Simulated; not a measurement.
# Er2Eu4, a composed functional: a self-consistent calculation at fixed positions

Program: an electronic-structure code (development build), plane waves with its own PAW datasets. The cell is a known structure type with other elements put in, at an estimated volume. It was generated, and needn't be a real material.

## Input

Lengths are in Å, energies in eV and positions fractional. Keys for the starting density, mixing and convergence are left out.

```yaml
crystal:
  lattice:
    - [0.0, 3.04820488, 5.20800586]
    - [0.0, -3.04820488, 5.20800586]
    - [5.37162746, 3.04820488, 0.0]
  atoms:
    - { symbol: Er, position: [0.0, 0.0, 0.0], spin: 3.0 }
    - { symbol: Er, position: [0.25, 0.25, 0.5], spin: 3.0 }
    - { symbol: Eu, position: [0.667, 0.333, 0.666], spin: 7.0 }
    - { symbol: Eu, position: [0.333, 0.667, 0.334], spin: 7.0 }
    - { symbol: Eu, position: [0.583, 0.917, 0.834], spin: 7.0 }
    - { symbol: Eu, position: [0.917, 0.583, 0.166], spin: 7.0 }
kpoints:
  mp_grid: { grid: [2, 2, 2], shift: [0, 0, 0] }
magnetization:
  spin_polarized: true
scf:
  occupations: { method: fermi_dirac }
hamiltonian:
  pseudopotentials: { kind: paw }
  xc:
    exchange: pbe
    correlation: pbe
    exx: { coeff: 0.142, omega: 0.237 }
basis:
  ecutwfc: 420
```

## Result

The hybrid ran on the mesh above. Its free energy and density were then corrected to a 4×4×4 mesh, by adding the change that a PBE run showed between the two meshes.

- Free energy: -59241.6593 eV per cell, -9873.6099 eV per atom (its zero depends on the PAW datasets)
- Valence electrons: 112
- Spin: collinear
- Total spin moment of the cell: about 36.5 μB

Electrons near each atom are the smooth valence density's integral over a sphere (radii in Å: Er 1.40, Eu 1.40). The spheres may overlap, only waves up to 11 Å⁻¹ are summed, and the values aren't ionic charges. The spin moments are the program's own, from other spheres that don't overlap.

| Atom | Electrons | Spin moment, μB |
|---|---|---|
| Er 1 | 19.93 | 3.24 |
| Er 2 | 19.93 | 3.24 |
| Eu 3 | 15.03 | 7.11 |
| Eu 4 | 15.03 | 7.11 |
| Eu 5 | 15.03 | 7.11 |
| Eu 6 | 15.03 | 7.11 |

Long-wave Fourier components of the smooth valence density, as its integral over the cell times exp(-iG·r), in electrons:

| h k l | d, Å | Re | Im |
|---|---|---|---|
| 0 1 0 | 4.725 | 4.95 | -4.95 |
| 0 1 -1 | 4.725 | 4.95 | 4.95 |
| 1 0 0 | 4.725 | 4.95 | -4.95 |
| 1 0 1 | 4.725 | 4.95 | 4.95 |
| 1 1 1 | 3.739 | 9.38 | 0.00 |
| 1 1 -1 | 3.739 | 9.38 | 0.00 |
| 0 1 1 | 2.960 | 33.3 | 33.3 |
| 0 1 -2 | 2.960 | 33.3 | -33.3 |
| 1 0 2 | 2.960 | 33.3 | -33.3 |
| 1 0 -1 | 2.960 | 33.3 | 33.3 |
| 1 2 0 | 2.905 | 4.55 | 4.55 |
| 1 2 -1 | 2.905 | 4.55 | -4.55 |
| 2 1 0 | 2.905 | 4.55 | 4.55 |
| 2 1 1 | 2.905 | 4.55 | -4.55 |

A later search on this cell and these settings reached a lower state, so the state above isn't the ground state. An open f shell has many self-consistent states, and a run often ends in a higher one.
